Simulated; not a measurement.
# Si4La2, HSE06: a self-consistent calculation at fixed positions

Program: an electronic-structure code (development build), plane waves with its own PAW datasets. The cell is a known structure type with other elements put in, at an estimated volume. It was generated, and needn't be a real material.

## Input

Lengths are in Å, energies in eV and positions fractional. Keys for the starting density, mixing and convergence are left out.

```yaml
crystal:
  lattice:
    - [3.961342, 0.0, 0.0]
    - [1.980671, -7.859034, 0.0]
    - [0.0, 0.0, -3.927899]
  atoms:
    - { symbol: Si, position: [0.441, 0.118, 0.75] }
    - { symbol: Si, position: [0.559, 0.882, 0.25] }
    - { symbol: La, position: [0.106, 0.788, 0.75] }
    - { symbol: La, position: [0.894, 0.212, 0.25] }
    - { symbol: Si, position: [0.75, 0.5, 0.75] }
    - { symbol: Si, position: [0.25, 0.5, 0.25] }
kpoints:
  mp_grid: { grid: [3, 1, 3], shift: [0, 0, 0] }
magnetization:
  spin_polarized: false
scf:
  occupations: { method: fermi_dirac }
hamiltonian:
  pseudopotentials: { kind: paw }
  xc: hse06
basis:
  ecutwfc: 420
```

## Result

The hybrid ran on the mesh above. Its free energy and density were then corrected to a 5×3×5 mesh, by adding the change that a PBE run showed between the two meshes.

- Free energy: -15055.1578 eV per cell, -2509.1930 eV per atom (its zero depends on the PAW datasets)
- Valence electrons: 38
- k-points at the start of the run: 4
- Spin: not polarised

Electrons near each atom are the smooth valence density's integral over a sphere (radii in Å: Si 1.40, La 1.40). The spheres may overlap, only waves up to 11 Å⁻¹ are summed, and the values aren't ionic charges.

| Atom | Electrons |
|---|---|
| Si 1 | 3.34 |
| Si 2 | 3.34 |
| La 3 | 8.42 |
| La 4 | 8.42 |
| Si 5 | 3.18 |
| Si 6 | 3.18 |

Long-wave Fourier components of the smooth valence density, as its integral over the cell times exp(-iG·r), in electrons:

| h k l | d, Å | Re | Im |
|---|---|---|---|
| 0 1 0 | 7.859 | 2.67 | 0.00 |
| 0 2 0 | 3.929 | -6.45 | 0.00 |
| 1 0 0 | 3.841 | 5.61 | 0.00 |
| 1 1 0 | 3.841 | 5.62 | 0.00 |
| 0 1 1 | 3.514 | -7.73 | 0.00 |
| 0 1 -1 | 3.514 | 7.73 | 0.00 |
| 1 2 0 | 3.160 | -4.66 | 0.00 |
| 1 -1 0 | 3.160 | -4.66 | 0.00 |
| 0 2 1 | 2.778 | -1.50 | 0.00 |
| 0 2 -1 | 2.778 | 1.50 | 0.00 |
| 1 0 1 | 2.746 | 3.14 | 0.00 |
| 1 0 -1 | 2.746 | -3.14 | 0.00 |
| 1 1 1 | 2.746 | -3.15 | 0.00 |
| 1 1 -1 | 2.746 | 3.15 | 0.00 |

This state isn't known to be the ground state.
